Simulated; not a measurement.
# Ti2Pt4, r2SCAN: a self-consistent calculation at fixed positions

Program: an electronic-structure code (development build), plane waves with its own PAW datasets. The cell is a known structure type with other elements put in, then strained and with its atoms displaced. It was generated, and needn't be a real material.

## Input

Lengths are in Å, energies in eV and positions fractional. Keys for the starting density, mixing and convergence are left out.

```yaml
crystal:
  lattice:
    - [0.043244, 4.693826, 0.001155]
    - [4.058698, -2.308942, 0.043461]
    - [-0.049725, -0.001145, -4.762596]
  atoms:
    - { symbol: Ti, position: [0.245979, 0.981961, 0.789686] }
    - { symbol: Ti, position: [0.795996, 0.022349, 0.208626] }
    - { symbol: Pt, position: [0.808967, 0.26128, 0.72583] }
    - { symbol: Pt, position: [0.04047, 0.679687, 0.337963] }
    - { symbol: Pt, position: [0.461157, 0.332857, 0.225823] }
    - { symbol: Pt, position: [0.574818, 0.635959, 0.808114] }
kpoints:
  mp_grid: { grid: [5, 5, 4], shift: [0.5, 0.0, 0.5] }
magnetization:
  spin_polarized: false
scf:
  occupations: { method: fermi_dirac }
  lower_state_search: "off"
hamiltonian:
  pseudopotentials: { kind: paw }
  xc: r2scan
basis:
  ecutwfc: 500
```

## Result

- Free energy: -55158.6902 eV per cell, -9193.1150 eV per atom (its zero depends on the PAW datasets)
- Energy extrapolated to zero smearing: -55158.6240 eV per cell
- Valence electrons: 96
- k-points at the start of the run: 50
- Spin: not polarised

Electrons near each atom are the smooth valence density's integral over a sphere (radii in Å: Ti 1.40, Pt 1.40). The spheres may overlap, only waves up to 11 Å⁻¹ are summed, and the values aren't ionic charges.

| Atom | Electrons |
|---|---|
| Ti 1 | 11.34 |
| Ti 2 | 11.27 |
| Pt 3 | 17.46 |
| Pt 4 | 17.38 |
| Pt 5 | 17.47 |
| Pt 6 | 17.47 |

Long-wave Fourier components of the smooth valence density, as its integral over the cell times exp(-iG·r), in electrons:

| h k l | d, Å | Re | Im |
|---|---|---|---|
| 0 0 1 | 4.762 | 2.40 | 1.23 |
| 1 0 0 | 4.101 | -4.47 | 11.7 |
| 0 1 0 | 4.079 | -4.68 | -3.03 |
| 1 -1 0 | 4.036 | 0.84 | -11.1 |
| 0 1 -1 | 3.131 | 2.52 | -4.21 |
| 1 0 -1 | 3.124 | -4.95 | 7.09 |
| 1 -1 1 | 3.095 | 2.19 | 0.21 |
| 1 0 1 | 3.091 | -17.0 | -4.40 |
| 0 1 1 | 3.066 | 3.17 | -0.18 |
| 1 -1 -1 | 3.063 | 18.5 | 8.46 |
| 0 0 2 | 2.381 | -36.1 | 7.94 |
| 1 1 0 | 2.372 | 13.5 | 4.25 |
| 2 -1 0 | 2.347 | -37.8 | -3.32 |
| 1 -2 0 | 2.334 | -6.78 | -0.47 |

This state isn't known to be the ground state.
